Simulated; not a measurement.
# Mn2, PBEsol: a self-consistent calculation at fixed positions

Program: an electronic-structure code (development build), plane waves with its own PAW datasets. The cell is a known structure type with other elements put in, at an estimated volume. It was generated, and needn't be a real material.

## Input

Lengths are in Å, energies in eV and positions fractional. Keys for the starting density, mixing and convergence are left out.

```yaml
crystal:
  lattice:
    - [2.74138316, 0.0, 0.0]
    - [-1.37069158, 2.37410746, 0.0]
    - [0.0, 0.0, 4.44104071]
  atoms:
    - { symbol: Mn, position: [0.333333333, 0.666666667, 0.25], spin: 4.22, spin_axis: [0.97945, 0.01515, -0.20113] }
    - { symbol: Mn, position: [0.666666667, 0.333333333, 0.75], spin: 4.22, spin_axis: [-0.46993, 0.84322, 0.26103] }
kpoints:
  mp_grid: { grid: [7, 7, 4], shift: [0.0, 0.0, 0.0] }
magnetization:
  noncollinear: true
  spin_orbit: false
scf:
  occupations: { method: gaussian, width: 0.16 }
hamiltonian:
  pseudopotentials: { kind: paw }
  xc: pbesol
basis:
  ecutwfc: 420
```

## Result

The moments were held by a constraint that the input above leaves out: spin_locking {"lock_directions": true}.

- Free energy: -7736.2884 eV per cell, -3868.1442 eV per atom (its zero depends on the PAW datasets)
- Energy extrapolated to zero smearing: -7736.2665 eV per cell
- Valence electrons: 30
- k-points at the start of the run: 24
- Spin: spinor wavefunctions
- Total spin moment of the cell: about (1.6, 2.6, 0.2) μB

Electrons near each atom are the smooth valence density's integral over a sphere (radii in Å: Mn 1.40). The spheres may overlap, only waves up to 11 Å⁻¹ are summed, and the values aren't ionic charges. The spin moments are the program's own, under a smooth weight round each atom that overlaps its neighbours', so an atom can show some of a neighbour's spin and they needn't add up to the total.

| Atom | Electrons | Spin moment (x, y, z), μB |
|---|---|---|
| Mn 1 | 14.39 | 2.77, 0.07, -0.56 |
| Mn 2 | 14.39 | -1.31, 2.39, 0.73 |

Long-wave Fourier components of the smooth valence density, as its integral over the cell times exp(-iG·r), in electrons:

| h k l | d, Å | Re | Im |
|---|---|---|---|
| 0 1 0 | 2.374 | -8.74 | 0.00 |
| 1 0 0 | 2.374 | -8.74 | 0.00 |
| 1 -1 0 | 2.374 | -8.74 | 0.00 |
| 0 0 2 | 2.220 | -16.5 | 0.00 |
| 0 1 1 | 2.094 | 13.5 | 0.00 |
| 0 1 -1 | 2.094 | -13.5 | 0.00 |
| 1 0 1 | 2.094 | -13.5 | 0.00 |
| 1 0 -1 | 2.094 | 13.5 | 0.00 |
| 1 -1 1 | 2.094 | 13.5 | 0.00 |
| 1 -1 -1 | 2.094 | -13.5 | 0.00 |
| 0 1 2 | 1.622 | 5.88 | 0.00 |
| 0 1 -2 | 1.622 | 5.88 | 0.00 |
| 1 0 2 | 1.622 | 5.88 | 0.00 |
| 1 0 -2 | 1.622 | 5.88 | 0.00 |
